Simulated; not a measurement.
# Na3SiO, r2SCAN: a self-consistent calculation at fixed positions

Program: an electronic-structure code (development build), plane waves with its own PAW datasets. The cell is a known structure type with other elements put in, then strained and with its atoms displaced. It was generated, and needn't be a real material.

## Input

Lengths are in Å, energies in eV and positions fractional. Keys for the starting density, mixing and convergence are left out.

```yaml
crystal:
  lattice:
    - [4.381011, 0.007656, -0.060252]
    - [0.007656, 4.416916, -0.038009]
    - [-0.060252, -0.038009, 4.427667]
  atoms:
    - { symbol: Na, position: [0.501675, 0.00226, 0.996726] }
    - { symbol: Na, position: [0.006297, 0.495428, 0.974921] }
    - { symbol: Na, position: [0.992743, 0.00184, 0.512657] }
    - { symbol: Si, position: [0.492886, 0.487833, 0.498398] }
    - { symbol: O, position: [0.013135, 0.013628, 0.9984] }
kpoints:
  mp_grid: { grid: [4, 4, 4], shift: [0.0, 0.0, 0.5] }
magnetization:
  spin_polarized: false
scf:
  occupations: { method: gaussian, width: 0.2376 }
  lower_state_search: "off"
hamiltonian:
  pseudopotentials: { kind: paw }
  xc: r2scan
basis:
  ecutwfc: 500
```

## Result

- Free energy: -5672.4391 eV per cell, -1134.4878 eV per atom (its zero depends on the PAW datasets)
- Energy extrapolated to zero smearing: -5672.3949 eV per cell
- Valence electrons: 37
- k-points at the start of the run: 32
- Spin: not polarised

Electrons near each atom are the smooth valence density's integral over a sphere (radii in Å: Na 1.40, Si 1.40, O 0.95). The spheres may overlap, only waves up to 11 Å⁻¹ are summed, and the values aren't ionic charges.

| Atom | Electrons |
|---|---|
| Na 1 | 8.55 |
| Na 2 | 8.54 |
| Na 3 | 8.53 |
| Si 4 | 2.83 |
| O 5 | 5.62 |

Long-wave Fourier components of the smooth valence density, as its integral over the cell times exp(-iG·r), in electrons:

| h k l | d, Å | Re | Im |
|---|---|---|---|
| 0 0 1 | 4.426 | 10.9 | 1.98 |
| 0 1 0 | 4.416 | 10.9 | -1.06 |
| 1 0 0 | 4.380 | 10.9 | -0.43 |
| 1 0 -1 | 3.157 | -0.97 | -2.37 |
| 0 1 -1 | 3.153 | -0.83 | -0.20 |
| 1 1 0 | 3.115 | -1.01 | -0.19 |
| 1 -1 0 | 3.105 | -0.95 | 0.80 |
| 0 1 1 | 3.100 | -0.80 | -0.86 |
| 1 0 1 | 3.071 | -1.02 | 0.66 |
| 1 1 -1 | 2.586 | -15.1 | -0.17 |
| 1 -1 -1 | 2.551 | -14.9 | 0.64 |
| 1 -1 1 | 2.533 | -15.0 | -0.49 |
| 1 1 1 | 2.510 | -14.9 | -1.27 |
| 0 0 2 | 2.213 | 20.5 | 1.19 |

This state isn't known to be the ground state.
